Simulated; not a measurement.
# Ba2Cu2P2N2, a composed functional: a self-consistent calculation at fixed positions

Program: an electronic-structure code (development build), plane waves with its own PAW datasets. The cell is a known structure type with other elements put in, at an estimated volume. It was generated, and needn't be a real material.

## Input

Lengths are in Å, energies in eV and positions fractional. Keys for the starting density, mixing and convergence are left out.

```yaml
crystal:
  lattice:
    - [4.18433812, 0.0, 0.0]
    - [0.0, 4.18433812, 0.0]
    - [0.0, 0.0, 9.51552547]
  atoms:
    - { symbol: Ba, position: [0.25, 0.25, 0.33343] }
    - { symbol: Ba, position: [0.75, 0.75, 0.66657] }
    - { symbol: Cu, position: [0.25, 0.75, 0.0] }
    - { symbol: Cu, position: [0.75, 0.25, 0.0] }
    - { symbol: P, position: [0.75, 0.75, 0.1444] }
    - { symbol: P, position: [0.25, 0.25, 0.8556] }
    - { symbol: "N", position: [0.25, 0.75, 0.5] }
    - { symbol: "N", position: [0.75, 0.25, 0.5] }
kpoints:
  mp_grid: { grid: [4, 4, 2], shift: [0.0, 0.0, 0.0] }
magnetization:
  spin_polarized: false
scf:
  occupations: { method: fermi_dirac }
  lower_state_search: "off"
hamiltonian:
  pseudopotentials: { kind: paw }
  xc:
    exchange: { pbe: { weight: 1.0, kappa: 0.475, mu: 0.2295 } }
    correlation: pbesol
basis:
  ecutwfc: 420
```

## Result

- Free energy: -27446.7743 eV per cell, -3430.8468 eV per atom (its zero depends on the PAW datasets)
- Energy extrapolated to zero smearing: -27446.6424 eV per cell
- Valence electrons: 78
- k-points at the start of the run: 12
- Spin: not polarised

Electrons near each atom are the smooth valence density's integral over a sphere (radii in Å: Ba 1.40, Cu 1.40, P 1.39, N 1.02). The spheres may overlap, only waves up to 11 Å⁻¹ are summed, and the values aren't ionic charges.

| Atom | Electrons |
|---|---|
| Ba 1 | 7.44 |
| Ba 2 | 7.44 |
| Cu 3 | 18.46 |
| Cu 4 | 18.46 |
| P 5 | 4.37 |
| P 6 | 4.37 |
| N 7 | 4.43 |
| N 8 | 4.43 |

Long-wave Fourier components of the smooth valence density, as its integral over the cell times exp(-iG·r), in electrons:

| h k l | d, Å | Re | Im |
|---|---|---|---|
| 0 0 1 | 9.515 | 23.8 | 0.00 |
| 0 0 2 | 4.758 | 34.7 | 0.00 |
| 0 1 1 | 3.830 | -4.46 | 0.00 |
| 0 1 -1 | 3.830 | 4.46 | 0.00 |
| 1 0 1 | 3.830 | -4.46 | 0.00 |
| 1 0 -1 | 3.830 | 4.46 | 0.00 |
| 0 0 3 | 3.172 | 26.8 | 0.00 |
| 0 1 2 | 3.142 | 10.2 | 0.00 |
| 0 1 -2 | 3.142 | -10.2 | 0.00 |
| 1 0 2 | 3.142 | 10.2 | 0.00 |
| 1 0 -2 | 3.142 | -10.2 | 0.00 |
| 1 1 0 | 2.959 | 25.5 | 0.00 |
| 1 -1 0 | 2.959 | -25.5 | 0.00 |
| 1 1 1 | 2.825 | 23.0 | 0.00 |

This state isn't known to be the ground state.
